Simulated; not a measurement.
# GaMn3NC, a composed functional: a self-consistent calculation at fixed positions

Program: an electronic-structure code (development build), plane waves with its own PAW datasets. The cell is a crystal's, with a point defect. It was generated, and needn't be a real material.

## Input

Lengths are in Å, energies in eV and positions fractional. Keys for the starting density, mixing and convergence are left out.

```yaml
crystal:
  lattice:
    - [4.052413, -0.020413, -0.013994]
    - [-0.020413, 3.928799, -0.073159]
    - [-0.013994, -0.073159, 4.073348]
  atoms:
    - { symbol: Ga, position: [0.992564, 0.002698, 0.015655] }
    - { symbol: Mn, position: [0.001647, 0.498335, 0.498496], spin: 4.5 }
    - { symbol: Mn, position: [0.483451, 0.99602, 0.508055], spin: -4.5 }
    - { symbol: Mn, position: [0.480299, 0.501781, 0.996488], spin: 4.5 }
    - { symbol: "N", position: [0.522756, 0.49921, 0.486821] }
    - { symbol: C, position: [0.982457, 0.993393, 0.530882] }
kpoints:
  mp_grid: { grid: [5, 5, 5], shift: [0, 0, 0] }
magnetization:
  spin_polarized: true
scf:
  occupations: { method: fermi_dirac }
hamiltonian:
  pseudopotentials: { kind: paw }
  xc:
    exchange: pbe
    correlation: pbe
    exx: { coeff: 0.449, omega: 0.195 }
basis:
  ecutwfc: 420
```

## Result

- Free energy: -16111.1343 eV per cell, -2685.1890 eV per atom (its zero depends on the PAW datasets)
- Energy extrapolated to zero smearing: -16111.1205 eV per cell
- Valence electrons: 67
- k-points at the start of the run: 63
- Spin: collinear
- Total spin moment of the cell: about -3.0 μB

Electrons near each atom are the smooth valence density's integral over a sphere (radii in Å: Ga 1.40, Mn 1.40, N 1.02, C 1.06). The spheres may overlap, only waves up to 11 Å⁻¹ are summed, and the values aren't ionic charges. The spin moments are the program's own, from other spheres that don't overlap.

| Atom | Electrons | Spin moment, μB |
|---|---|---|
| Ga 1 | 12.51 | -0.02 |
| Mn 2 | 15.17 | -3.37 |
| Mn 3 | 15.15 | -3.46 |
| Mn 4 | 14.47 | 3.81 |
| N 5 | 5.21 | -0.03 |
| C 6 | 4.15 | 0.32 |

Long-wave Fourier components of the smooth valence density, as its integral over the cell times exp(-iG·r), in electrons:

| h k l | d, Å | Re | Im |
|---|---|---|---|
| 0 0 1 | 4.071 | -8.72 | -0.02 |
| 1 0 0 | 4.052 | -2.43 | -1.45 |
| 0 1 0 | 3.927 | -2.56 | 0.24 |
| 1 0 -1 | 2.882 | -0.30 | 0.52 |
| 0 1 -1 | 2.880 | -0.12 | -0.52 |
| 1 0 1 | 2.862 | -0.09 | -1.40 |
| 1 -1 0 | 2.835 | 4.23 | 0.99 |
| 1 1 0 | 2.805 | 4.25 | -0.03 |
| 0 1 1 | 2.776 | -0.19 | -0.02 |
| 1 -1 1 | 2.350 | 29.3 | 1.66 |
| 1 1 -1 | 2.344 | 29.3 | 3.25 |
| 1 -1 -1 | 2.303 | 28.9 | 3.23 |
| 1 1 1 | 2.277 | 28.7 | 1.58 |
| 0 0 2 | 2.036 | 33.3 | -1.83 |

This state isn't known to be the ground state.
